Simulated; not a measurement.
# SrSnHGa, HSE06: a self-consistent calculation at fixed positions

Program: an electronic-structure code (development build), plane waves with its own PAW datasets. The cell is strained, with displaced atoms. It was generated, and needn't be a real material.

## Input

Lengths are in Å, energies in eV and positions fractional. Keys for the starting density, mixing and convergence are left out.

```yaml
crystal:
  lattice:
    - [4.443959, 0.016173, 4.0e-05]
    - [-2.207973, 3.826728, 0.040411]
    - [4.6e-05, 0.054062, 5.286815]
  atoms:
    - { symbol: Sr, position: [0.974268, 0.991326, 0.982099] }
    - { symbol: Sn, position: [0.310228, 0.643214, 0.463453] }
    - { symbol: H, position: [0.669765, 0.313817, 0.925371] }
    - { symbol: Ga, position: [0.694315, 0.368369, 0.587964] }
kpoints:
  mp_grid: { grid: [3, 3, 2], shift: [0, 0, 0] }
magnetization:
  spin_polarized: false
scf:
  occupations: { method: fermi_dirac, width: 0.0283 }
hamiltonian:
  pseudopotentials: { kind: paw }
  xc: hse06
basis:
  ecutwfc: 420
```

## Result

The hybrid ran on the mesh above. Its free energy and density were then corrected to a 5×5×4 mesh, by adding the change that a PBE run showed between the two meshes.

- Free energy: -13376.1562 eV per cell, -3344.0391 eV per atom (its zero depends on the PAW datasets)
- Valence electrons: 38
- k-points at the start of the run: 10
- Spin: not polarised

Electrons near each atom are the smooth valence density's integral over a sphere (radii in Å: Sr 1.40, Sn 1.40, H 0.66, Ga 1.40). The spheres may overlap, only waves up to 11 Å⁻¹ are summed, and the values aren't ionic charges.

| Atom | Electrons |
|---|---|
| Sr 1 | 7.99 |
| Sn 2 | 12.43 |
| H 3 | 0.66 |
| Ga 4 | 12.18 |

Long-wave Fourier components of the smooth valence density, as its integral over the cell times exp(-iG·r), in electrons:

| h k l | d, Å | Re | Im |
|---|---|---|---|
| 0 0 1 | 5.286 | -12.8 | 4.56 |
| 1 0 0 | 3.857 | -1.84 | 2.07 |
| 0 1 0 | 3.834 | -7.52 | -0.23 |
| 1 -1 0 | 3.833 | -4.37 | -0.52 |
| 0 1 1 | 3.135 | 20.4 | -2.66 |
| 1 0 1 | 3.131 | 3.38 | 1.04 |
| 1 -1 -1 | 3.119 | 5.82 | 0.79 |
| 1 0 -1 | 3.100 | 16.9 | 2.12 |
| 1 -1 1 | 3.088 | 18.1 | -1.04 |
| 0 1 -1 | 3.074 | 9.42 | 0.71 |
| 0 0 2 | 2.643 | 14.5 | -2.99 |
| 1 1 0 | 2.223 | 16.0 | -0.49 |
| 2 -1 0 | 2.222 | 16.6 | 0.58 |
| 1 -2 0 | 2.209 | 16.4 | 1.11 |

This state isn't known to be the ground state.
